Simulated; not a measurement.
# HoSe2Rb, a composed functional: a self-consistent calculation at fixed positions

Program: an electronic-structure code (development build), plane waves with its own PAW datasets. The cell is a known structure type with other elements put in, at an estimated volume. It was generated, and needn't be a real material.

## Input

Lengths are in Å, energies in eV and positions fractional. Keys for the starting density, mixing and convergence are left out.

```yaml
crystal:
  lattice:
    - [2.056821, 3.562514, 0.0]
    - [-2.056821, 3.562514, 0.0]
    - [0.0, -2.375009, 7.759234]
  atoms:
    - { symbol: Ho, position: [0.5, 0.5, 0.5] }
    - { symbol: Se, position: [0.2309, 0.2309, 0.6927] }
    - { symbol: Se, position: [0.7691, 0.7691, 0.3073] }
    - { symbol: Rb, position: [0.0, 0.0, 0.0] }
kpoints:
  mp_grid: { grid: [5, 5, 3], shift: [0.5, 0.5, 0.5] }
magnetization:
  spin_polarized: false
scf:
  occupations: { method: fermi_dirac }
  lower_state_search: "off"
hamiltonian:
  pseudopotentials: { kind: paw }
  xc: { exchange: { rpbe: 0.61, rpw86: 0.39 }, correlation: lda }
basis:
  ecutwfc: 420
```

## Result

- Free energy: -25810.0333 eV per cell, -6452.5083 eV per atom (its zero depends on the PAW datasets)
- Energy extrapolated to zero smearing: -25809.7571 eV per cell
- Valence electrons: 62
- k-points at the start of the run: 24
- Spin: not polarised

Electrons near each atom are the smooth valence density's integral over a sphere (radii in Å: Ho 1.40, Se 1.40, Rb 1.40). The spheres may overlap, only waves up to 11 Å⁻¹ are summed, and the values aren't ionic charges.

| Atom | Electrons |
|---|---|
| Ho 1 | 18.95 |
| Se 2 | 15.20 |
| Se 3 | 15.20 |
| Rb 4 | 7.51 |

Long-wave Fourier components of the smooth valence density, as its integral over the cell times exp(-iG·r), in electrons:

| h k l | d, Å | Re | Im |
|---|---|---|---|
| 0 0 1 | 7.759 | -22.2 | 0.00 |
| 0 0 2 | 3.880 | 2.01 | 0.00 |
| 1 0 0 | 3.522 | -7.00 | 0.00 |
| 1 1 -1 | 3.522 | -7.00 | 0.00 |
| 0 1 0 | 3.522 | -7.00 | 0.00 |
| 1 0 -1 | 3.406 | -3.55 | 0.00 |
| 1 1 0 | 3.406 | -3.55 | 0.00 |
| 0 1 -1 | 3.406 | -3.55 | 0.00 |
| 1 0 1 | 3.038 | 37.7 | 0.00 |
| 1 1 -2 | 3.038 | 37.7 | 0.00 |
| 0 1 1 | 3.038 | 37.7 | 0.00 |
| 0 1 -2 | 2.829 | 2.74 | 0.00 |
| 1 0 -2 | 2.829 | 2.74 | 0.00 |
| 1 1 1 | 2.829 | 2.74 | 0.00 |

This state isn't known to be the ground state.
